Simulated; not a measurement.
# Mg2Mo2N4, r2SCAN: a self-consistent calculation at fixed positions

Program: an electronic-structure code (development build), plane waves with its own PAW datasets. The cell is a slab in vacuum. It was generated, and needn't be a real material.

## Input

Lengths are in Å, energies in eV and positions fractional. Keys for the starting density, mixing and convergence are left out.

```yaml
crystal:
  lattice:
    - [2.99268, 0.0, 0.0]
    - [-0.028624, 10.84951, 0.0]
    - [0.0, 0.0, 16.82517025]
  atoms:
    - { symbol: Mg, position: [0.926997, 0.99887, 0.45011157] }
    - { symbol: Mg, position: [0.905331, 0.496736, 0.44636479] }
    - { symbol: Mo, position: [0.428996, 0.756275, 0.49983175] }
    - { symbol: Mo, position: [0.906118, 0.256309, 0.55287411] }
    - { symbol: "N", position: [0.431519, 0.136665, 0.49898505] }
    - { symbol: "N", position: [0.923561, 0.639342, 0.55305956] }
    - { symbol: "N", position: [0.443359, 0.359237, 0.49842702] }
    - { symbol: "N", position: [0.907249, 0.860863, 0.55363521] }
kpoints:
  mp_grid: { grid: [6, 2, 1], shift: [0.5, 0.5, 0.0] }
magnetization:
  spin_polarized: false
scf:
  occupations: { method: fermi_dirac }
hamiltonian:
  pseudopotentials: { kind: paw }
  xc: r2scan
basis:
  ecutwfc: 500
efield:
  axis: 3
  dipole_correction: true
```

## Result

- Free energy: -15320.4768 eV per cell, -1915.0596 eV per atom (its zero depends on the PAW datasets)
- Energy extrapolated to zero smearing: -15320.3887 eV per cell
- Valence electrons: 68
- k-points at the start of the run: 6
- Spin: not polarised

Electrons near each atom are the smooth valence density's integral over a sphere (radii in Å: Mg 1.40, Mo 1.40, N 1.02). The spheres may overlap, only waves up to 11 Å⁻¹ are summed, and the values aren't ionic charges.

| Atom | Electrons |
|---|---|
| Mg 1 | 8.91 |
| Mg 2 | 8.86 |
| Mo 3 | 12.64 |
| Mo 4 | 12.60 |
| N 5 | 4.69 |
| N 6 | 4.57 |
| N 7 | 4.78 |
| N 8 | 4.65 |

Long-wave Fourier components of the smooth valence density, as its integral over the cell times exp(-iG·r), in electrons:

| h k l | d, Å | Re | Im |
|---|---|---|---|
| 0 0 1 | 16.825 | -64.5 | 1.44 |
| 0 1 0 | 10.850 | 0.11 | 0.10 |
| 0 1 1 | 9.118 | 1.39 | -0.21 |
| 0 1 -1 | 9.118 | -1.80 | -0.34 |
| 0 0 2 | 8.413 | 54.8 | -2.44 |
| 0 1 2 | 6.648 | -2.26 | 0.69 |
| 0 1 -2 | 6.648 | 3.16 | 0.84 |
| 0 0 3 | 5.608 | -41.5 | 2.63 |
| 0 2 0 | 5.425 | -8.43 | 2.19 |
| 0 2 1 | 5.163 | 8.22 | -11.3 |
| 0 2 -1 | 5.163 | 8.43 | 7.12 |
| 0 1 3 | 4.982 | 2.38 | -1.44 |
| 0 1 -3 | 4.982 | -3.89 | -1.45 |
| 0 2 2 | 4.559 | -7.89 | 18.5 |

This state isn't known to be the ground state.
